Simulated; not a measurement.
# Ga2P2K2H2F4, PBE: a self-consistent calculation at fixed positions

Program: an electronic-structure code (development build), plane waves with its own PAW datasets. The cell is a stack of two films. It was generated, and needn't be a real material.

## Input

Lengths are in Å, energies in eV and positions fractional. Keys for the starting density, mixing and convergence are left out.

```yaml
crystal:
  lattice:
    - [4.665743, 0.015185, -0.010334]
    - [-2.128367, -4.090925, 0.001595]
    - [-0.024384, 0.008187, 10.88477]
  atoms:
    - { symbol: Ga, position: [0.3423, 0.838397, 0.0765] }
    - { symbol: Ga, position: [0.722958, 0.540427, 0.269605] }
    - { symbol: P, position: [0.716071, 0.557838, 0.134711] }
    - { symbol: P, position: [0.029386, 0.176084, 0.337048] }
    - { symbol: K, position: [0.525031, 0.788738, 0.570026] }
    - { symbol: K, position: [0.809597, 0.48037, 0.848903] }
    - { symbol: H, position: [0.998334, 0.275214, 0.563578] }
    - { symbol: H, position: [0.322782, 0.01794, 0.843547] }
    - { symbol: F, position: [0.089506, 0.476954, 0.644839] }
    - { symbol: F, position: [0.531671, 0.086661, 0.754929] }
    - { symbol: F, position: [0.933316, 0.097502, 0.47942] }
    - { symbol: F, position: [0.1359, 0.950282, 0.924579] }
kpoints:
  mp_grid: { grid: [4, 5, 2], shift: [0.0, 0.5, 0.5] }
magnetization:
  spin_polarized: false
scf:
  occupations: { method: fermi_dirac }
  lower_state_search: "off"
hamiltonian:
  pseudopotentials: { kind: paw }
  xc: pbe
basis:
  ecutwfc: 420
```

## Result

- Free energy: -15403.7781 eV per cell, -1283.6482 eV per atom (its zero depends on the PAW datasets)
- Energy extrapolated to zero smearing: -15403.7209 eV per cell
- Valence electrons: 84
- k-points at the start of the run: 20
- Spin: not polarised

Electrons near each atom are the smooth valence density's integral over a sphere (radii in Å: Ga 1.40, P 1.39, K 1.40, H 0.66, F 0.96). The spheres may overlap, only waves up to 11 Å⁻¹ are summed, and the values aren't ionic charges.

| Atom | Electrons |
|---|---|
| Ga 1 | 11.78 |
| Ga 2 | 13.17 |
| P 3 | 8.11 |
| P 4 | 5.30 |
| K 5 | 8.25 |
| K 6 | 8.27 |
| H 7 | 0.79 |
| H 8 | 0.72 |
| F 9 | 6.78 |
| F 10 | 6.78 |
| F 11 | 6.96 |
| F 12 | 6.78 |

Long-wave Fourier components of the smooth valence density, as its integral over the cell times exp(-iG·r), in electrons:

| h k l | d, Å | Re | Im |
|---|---|---|---|
| 0 0 1 | 10.885 | 2.56 | 0.36 |
| 0 0 2 | 5.442 | -2.39 | -4.55 |
| 1 0 0 | 4.132 | -0.26 | 6.25 |
| 0 1 0 | 4.084 | -0.51 | 8.98 |
| 1 -1 0 | 3.969 | -11.7 | -7.27 |
| 1 0 -1 | 3.869 | -12.4 | -9.86 |
| 1 0 1 | 3.857 | 1.29 | -7.86 |
| 0 1 -1 | 3.826 | -2.87 | 2.41 |
| 0 1 1 | 3.822 | 9.56 | 16.2 |
| 1 -1 -1 | 3.732 | -3.78 | -9.58 |
| 1 -1 1 | 3.725 | -13.5 | -36.2 |
| 0 0 3 | 3.628 | -2.10 | 5.87 |
| 1 0 -2 | 3.298 | 15.6 | -26.3 |
| 1 0 2 | 3.284 | -4.53 | -4.30 |

This state isn't known to be the ground state.
